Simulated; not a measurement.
# H6Na2Cr2, a composed functional: a self-consistent calculation at fixed positions

Program: an electronic-structure code (development build), plane waves with its own PAW datasets. The cell is a known structure type with other elements put in, at an estimated volume. It was generated, and needn't be a real material.

## Input

Lengths are in Å, energies in eV and positions fractional. Keys for the starting density, mixing and convergence are left out.

```yaml
crystal:
  lattice:
    - [2.82088899, 0.0, 0.0]
    - [1.410444, -4.6880108, 0.0]
    - [0.0, 0.0, -6.89960211]
  atoms:
    - { symbol: H, position: [0.9251, 0.1498, 0.75] }
    - { symbol: H, position: [0.0749, 0.8502, 0.25] }
    - { symbol: H, position: [0.6245, 0.751, 0.9431] }
    - { symbol: H, position: [0.3755, 0.249, 0.4431] }
    - { symbol: H, position: [0.3755, 0.249, 0.0569] }
    - { symbol: H, position: [0.6245, 0.751, 0.5569] }
    - { symbol: Na, position: [0.2558, 0.4884, 0.75] }
    - { symbol: Na, position: [0.7442, 0.5116, 0.25] }
    - { symbol: Cr, position: [0.0, 0.0, 0.0] }
    - { symbol: Cr, position: [0.0, 0.0, 0.5] }
kpoints:
  mp_grid: { grid: [7, 4, 3], shift: [0.5, 0.0, 0.5] }
magnetization:
  spin_polarized: false
scf:
  occupations: { method: gaussian, width: 0.0203 }
  lower_state_search: "off"
hamiltonian:
  pseudopotentials: { kind: paw }
  xc: { exchange: b88, correlation: lyp }
basis:
  ecutwfc: 420
```

## Result

- Free energy: -9841.6953 eV per cell, -984.1695 eV per atom (its zero depends on the PAW datasets)
- Energy extrapolated to zero smearing: -9841.6946 eV per cell
- Valence electrons: 52
- k-points at the start of the run: 30
- Spin: not polarised

Electrons near each atom are the smooth valence density's integral over a sphere (radii in Å: H 0.66, Na 1.40, Cr 1.40). The spheres may overlap, only waves up to 11 Å⁻¹ are summed, and the values aren't ionic charges.

| Atom | Electrons |
|---|---|
| H 1 | 0.71 |
| H 2 | 0.71 |
| H 3 | 0.70 |
| H 4 | 0.70 |
| H 5 | 0.70 |
| H 6 | 0.70 |
| Na 7 | 8.45 |
| Na 8 | 8.45 |
| Cr 9 | 13.31 |
| Cr 10 | 13.31 |

Long-wave Fourier components of the smooth valence density, as its integral over the cell times exp(-iG·r), in electrons:

| h k l | d, Å | Re | Im |
|---|---|---|---|
| 0 1 0 | 4.688 | 9.05 | 0.00 |
| 0 1 1 | 3.878 | 1.25 | 0.00 |
| 0 1 -1 | 3.878 | -1.25 | 0.00 |
| 0 0 2 | 3.450 | 7.10 | 0.00 |
| 0 1 2 | 2.779 | 29.7 | 0.00 |
| 0 1 -2 | 2.779 | 29.7 | 0.00 |
| 1 1 0 | 2.701 | 16.1 | 0.00 |
| 1 0 0 | 2.701 | 16.1 | 0.00 |
| 1 1 1 | 2.515 | -11.1 | 0.00 |
| 1 1 -1 | 2.515 | 11.1 | 0.00 |
| 1 0 1 | 2.515 | 11.1 | 0.00 |
| 1 0 -1 | 2.515 | -11.1 | 0.00 |
| 0 2 0 | 2.344 | 24.3 | 0.00 |
| 0 2 1 | 2.219 | -0.68 | 0.00 |

This state isn't known to be the ground state.
